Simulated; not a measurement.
# H4I6O2K2, PBE: a self-consistent calculation at fixed positions

Program: an electronic-structure code (development build), plane waves with its own PAW datasets. The cell is strained, with displaced atoms. It was generated, and needn't be a real material.

## Input

Lengths are in Å, energies in eV and positions fractional. Keys for the starting density, mixing and convergence are left out.

```yaml
crystal:
  lattice:
    - [4.506522, 0.008567, 0.033798]
    - [0.018594, 9.923382, -0.084455]
    - [0.371089, -0.072094, 8.563788]
  atoms:
    - { symbol: H, position: [0.380615, 0.790556, 0.371152] }
    - { symbol: H, position: [0.885908, 0.203731, 0.86845] }
    - { symbol: H, position: [0.374316, 0.652355, 0.335775] }
    - { symbol: H, position: [0.878015, 0.345931, 0.834045] }
    - { symbol: I, position: [0.392678, 0.031743, 0.999382] }
    - { symbol: I, position: [0.888988, 0.967317, 0.496433] }
    - { symbol: O, position: [0.395387, 0.733097, 0.2944] }
    - { symbol: O, position: [0.890894, 0.265977, 0.794134] }
    - { symbol: I, position: [0.928914, 0.453827, 0.405316] }
    - { symbol: I, position: [0.4235, 0.544904, 0.907147] }
    - { symbol: K, position: [0.909098, 0.764413, 0.122165] }
    - { symbol: K, position: [0.396817, 0.236498, 0.622419] }
    - { symbol: I, position: [0.166491, 0.243477, 0.202605] }
    - { symbol: I, position: [0.657747, 0.755206, 0.702266] }
kpoints:
  mp_grid: { grid: [4, 2, 2], shift: [0.0, 0.0, 0.0] }
magnetization:
  spin_polarized: false
scf:
  occupations: { method: fermi_dirac, width: 0.0397 }
  lower_state_search: "off"
hamiltonian:
  pseudopotentials: { kind: paw }
  xc: pbe
total_charge: 1
basis:
  ecutwfc: 420
```

## Result

- Free energy: -49360.6049 eV per cell, -3525.7575 eV per atom (its zero depends on the PAW datasets)
- Energy extrapolated to zero smearing: -49360.5708 eV per cell
- Valence electrons: 135
- k-points at the start of the run: 12
- Spin: not polarised

Electrons near each atom are the smooth valence density's integral over a sphere (radii in Å: H 0.66, I 1.40, O 0.95, K 1.40). The spheres may overlap, only waves up to 11 Å⁻¹ are summed, and the values aren't ionic charges.

| Atom | Electrons |
|---|---|
| H 1 | 1.37 |
| H 2 | 1.26 |
| H 3 | 1.29 |
| H 4 | 1.38 |
| I 5 | 15.02 |
| I 6 | 15.01 |
| O 7 | 6.17 |
| O 8 | 6.17 |
| I 9 | 15.02 |
| I 10 | 15.01 |
| K 11 | 7.81 |
| K 12 | 7.82 |
| I 13 | 14.95 |
| I 14 | 14.92 |

Long-wave Fourier components of the smooth valence density, as its integral over the cell times exp(-iG·r), in electrons:

| h k l | d, Å | Re | Im |
|---|---|---|---|
| 0 1 0 | 9.922 | 1.53 | -0.02 |
| 0 0 1 | 8.560 | 0.05 | -0.42 |
| 0 1 -1 | 6.537 | 9.19 | -1.44 |
| 0 1 1 | 6.427 | -9.16 | -1.93 |
| 0 2 0 | 4.961 | -5.09 | 0.08 |
| 1 0 0 | 4.501 | -0.38 | -0.87 |
| 0 2 -1 | 4.324 | -4.74 | -19.7 |
| 0 0 2 | 4.280 | 4.96 | 5.15 |
| 0 2 1 | 4.261 | 5.25 | -20.1 |
| 1 1 0 | 4.106 | -20.5 | -14.5 |
| 1 -1 0 | 4.092 | 20.1 | 15.5 |
| 1 0 1 | 4.070 | -39.7 | -46.1 |
| 0 1 -2 | 3.954 | 15.5 | 23.8 |
| 0 1 2 | 3.906 | 15.5 | -23.2 |

This state isn't known to be the ground state.
